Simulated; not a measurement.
# Rh8Sn, r2SCAN: a self-consistent calculation at fixed positions

Program: an electronic-structure code (development build), plane waves with its own PAW datasets. The system is an isolated atom, molecule or cluster in a periodic box.

## Input

Lengths are in Å, energies in eV and positions fractional. Keys for the starting density, mixing and convergence are left out.

```yaml
crystal:
  lattice:
    - [12.768795, 0.0, 0.0]
    - [0.0, 12.04742, 0.0]
    - [0.0, 0.0, 13.027522]
  atoms:
    - { symbol: Rh, position: [0.495460448, 0.56410457, 0.693625419] }
    - { symbol: Rh, position: [0.633153424, 0.331299269, 0.486888788] }
    - { symbol: Rh, position: [0.312582486, 0.433231219, 0.440198444] }
    - { symbol: Rh, position: [0.433607976, 0.339422078, 0.618106462] }
    - { symbol: Rh, position: [0.56592873, 0.668203976, 0.387856316] }
    - { symbol: Sn, position: [0.495804542, 0.506048174, 0.506729696] }
    - { symbol: Rh, position: [0.687417514, 0.562567933, 0.559632164] }
    - { symbol: Rh, position: [0.369879216, 0.668700731, 0.521315694] }
    - { symbol: Rh, position: [0.513721145, 0.435470225, 0.306374581] }
kpoints:
  mp_grid: { grid: [1, 1, 1], shift: [0.0, 0.0, 0.0] }
magnetization:
  spin_polarized: false
scf:
  occupations: { method: gaussian, width: 0.0112 }
  lower_state_search: "off"
hamiltonian:
  pseudopotentials: { kind: paw }
  xc: r2scan
basis:
  ecutwfc: 500
```

## Result

- Free energy: -57333.1369 eV per cell, -6370.3485 eV per atom (its zero depends on the PAW datasets)
- Energy extrapolated to zero smearing: -57333.1285 eV per cell
- Valence electrons: 150
- k-points at the start of the run: 1
- Spin: not polarised

Electrons near each atom are the smooth valence density's integral over a sphere (radii in Å: Rh 1.40, Sn 1.40). The spheres may overlap, only waves up to 11 Å⁻¹ are summed, and the values aren't ionic charges.

| Atom | Electrons |
|---|---|
| Rh 1 | 15.92 |
| Rh 2 | 15.82 |
| Rh 3 | 15.86 |
| Rh 4 | 15.88 |
| Rh 5 | 15.86 |
| Sn 6 | 12.55 |
| Rh 7 | 15.87 |
| Rh 8 | 15.90 |
| Rh 9 | 15.81 |

Long-wave Fourier components of the smooth valence density, as its integral over the cell times exp(-iG·r), in electrons:

| h k l | d, Å | Re | Im |
|---|---|---|---|
| 0 0 1 | 13.027 | -114 | 1.87 |
| 1 0 0 | 12.769 | -112 | 0.76 |
| 0 1 0 | 12.047 | -107 | 0.48 |
| 1 0 1 | 9.119 | 81.6 | -1.96 |
| 1 0 -1 | 9.119 | 77.7 | 1.20 |
| 0 1 1 | 8.845 | 77.5 | -2.36 |
| 0 1 -1 | 8.845 | 80.0 | 1.00 |
| 1 1 0 | 8.763 | 78.0 | -1.37 |
| 1 -1 0 | 8.763 | 80.9 | 0.42 |
| 1 1 1 | 7.271 | -54.0 | 2.84 |
| 1 1 -1 | 7.271 | -57.3 | -0.54 |
| 1 -1 1 | 7.271 | -49.2 | 0.29 |
| 1 -1 -1 | 7.271 | -56.3 | -2.20 |
| 0 0 2 | 6.514 | 45.1 | -2.68 |

This state isn't known to be the ground state.
